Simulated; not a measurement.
# Cu2S4SnFe, r2SCAN with spin-orbit coupling: a self-consistent calculation at fixed positions

Program: an electronic-structure code (development build), plane waves with its own PAW datasets. The cell is a crystal's, with a point defect. It was generated, and needn't be a real material.

## Input

Lengths are in Å, energies in eV and positions fractional. Keys for the starting density, mixing and convergence are left out.

```yaml
crystal:
  lattice:
    - [5.312562, 0.001591, -0.022241]
    - [0.001591, 5.345567, -0.006125]
    - [-0.022241, -0.006125, 5.328096]
  atoms:
    - { symbol: Cu, position: [0.975701, 0.545397, 0.52849] }
    - { symbol: S, position: [0.542004, 0.977192, 0.5096] }
    - { symbol: Cu, position: [0.285256, 0.243387, 0.217659] }
    - { symbol: S, position: [0.210902, 0.778069, 0.739239] }
    - { symbol: S, position: [0.756468, 0.749162, 0.191654] }
    - { symbol: S, position: [0.739637, 0.237275, 0.688818] }
    - { symbol: Sn, position: [0.051866, 0.015269, 0.007021] }
    - { symbol: Fe, position: [0.46804, 0.523453, 0.963046] }
kpoints:
  mp_grid: { grid: [4, 4, 4], shift: [0.5, 0.5, 0.0] }
magnetization:
  noncollinear: true
  spin_orbit: true
scf:
  occupations: { method: fermi_dirac }
hamiltonian:
  pseudopotentials: { kind: paw_fr }
  xc: r2scan
basis:
  ecutwfc: 500
```

## Result

- Free energy: -27388.2245 eV per cell, -3423.5281 eV per atom (its zero depends on the PAW datasets)
- Energy extrapolated to zero smearing: -27388.1487 eV per cell
- Valence electrons: 92
- k-points at the start of the run: 32
- Spin: spinor wavefunctions, with every site's spin moment under 0.01 μB

Electrons near each atom are the smooth valence density's integral over a sphere (radii in Å: Cu 1.40, S 1.32, Sn 1.40, Fe 1.40). The spheres may overlap, only waves up to 11 Å⁻¹ are summed, and the values aren't ionic charges.

| Atom | Electrons |
|---|---|
| Cu 1 | 18.77 |
| S 2 | 5.55 |
| Cu 3 | 19.00 |
| S 4 | 5.92 |
| S 5 | 5.49 |
| S 6 | 5.62 |
| Sn 7 | 13.00 |
| Fe 8 | 15.64 |

Long-wave Fourier components of the smooth valence density, as the integral over the cell of the density times exp(-iG·r), in electrons:

| h k l | d, Å | Re | Im |
|---|---|---|---|
| 0 1 0 | 5.346 | -13.0 | -6.16 |
| 0 0 1 | 5.328 | 6.86 | -6.34 |
| 1 0 0 | 5.312 | 6.79 | -14.9 |
| 0 1 -1 | 3.778 | 22.7 | 0.71 |
| 1 0 -1 | 3.778 | -4.03 | -15.1 |
| 0 1 1 | 3.769 | -5.12 | -10.5 |
| 1 1 0 | 3.769 | -9.91 | 2.92 |
| 1 -1 0 | 3.767 | 16.0 | -8.87 |
| 1 0 1 | 3.746 | -27.6 | -8.61 |
| 1 1 -1 | 3.088 | 29.3 | -26.2 |
| 1 -1 -1 | 3.082 | 42.0 | 28.3 |
| 1 -1 1 | 3.070 | 36.5 | -15.4 |
| 1 1 1 | 3.066 | 32.0 | 16.8 |
| 0 2 0 | 2.673 | 11.1 | -12.3 |

A later search on this cell and these settings reached a lower state, so the state above isn't the ground state.
